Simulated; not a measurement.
# Y2Zn2, r2SCAN: a self-consistent calculation at fixed positions

Program: an electronic-structure code (development build), plane waves with its own PAW datasets. The cell is strained, with displaced atoms. It was generated, and needn't be a real material.

## Input

Lengths are in Å, energies in eV and positions fractional. Keys for the starting density, mixing and convergence are left out.

```yaml
crystal:
  lattice:
    - [3.581446, -0.044929, -3.607913]
    - [-0.031326, 3.597061, 0.013602]
    - [3.544719, -0.017724, 3.571187]
  atoms:
    - { symbol: "Y", position: [0.004187, 0.010687, 0.012031] }
    - { symbol: "Y", position: [0.469986, 0.996288, 0.506769] }
    - { symbol: Zn, position: [0.984097, 0.528217, 0.53709] }
    - { symbol: Zn, position: [0.515844, 0.476082, 0.988536] }
kpoints:
  mp_grid: { grid: [4, 5, 4], shift: [0.5, 0.5, 0.0] }
magnetization:
  spin_polarized: false
scf:
  occupations: { method: methfessel_paxton, width: 0.205 }
  lower_state_search: "off"
hamiltonian:
  pseudopotentials: { kind: paw }
  xc: r2scan
basis:
  ecutwfc: 500
```

## Result

- Free energy: -14372.2793 eV per cell, -3593.0698 eV per atom (its zero depends on the PAW datasets)
- Energy extrapolated to zero smearing: -14372.2761 eV per cell
- Valence electrons: 46
- k-points at the start of the run: 40
- Spin: not polarised

Electrons near each atom are the smooth valence density's integral over a sphere (radii in Å: Y 1.40, Zn 1.40). The spheres may overlap, only waves up to 11 Å⁻¹ are summed, and the values aren't ionic charges.

| Atom | Electrons |
|---|---|
| Y 1 | 8.84 |
| Y 2 | 8.83 |
| Zn 3 | 11.27 |
| Zn 4 | 11.26 |

Long-wave Fourier components of the smooth valence density, as its integral over the cell times exp(-iG·r), in electrons:

| h k l | d, Å | Re | Im |
|---|---|---|---|
| 1 0 0 | 5.083 | 0.14 | 0.36 |
| 0 0 1 | 5.032 | 0.24 | 2.91 |
| 0 1 0 | 3.597 | -5.87 | -0.03 |
| 1 0 -1 | 3.589 | -5.65 | 0.29 |
| 1 0 1 | 3.562 | -6.15 | 1.77 |
| 1 -1 0 | 2.961 | 0.12 | -4.98 |
| 0 1 -1 | 2.936 | 0.02 | -0.52 |
| 0 1 1 | 2.916 | -0.54 | -5.76 |
| 1 1 0 | 2.912 | 0.10 | -0.40 |
| 1 -1 1 | 2.553 | 23.5 | -0.65 |
| 1 -1 -1 | 2.550 | 22.2 | 2.67 |
| 2 0 0 | 2.542 | 23.0 | 1.32 |
| 1 1 -1 | 2.531 | 23.3 | 1.98 |
| 0 0 2 | 2.516 | 22.5 | -3.29 |

This state isn't known to be the ground state.
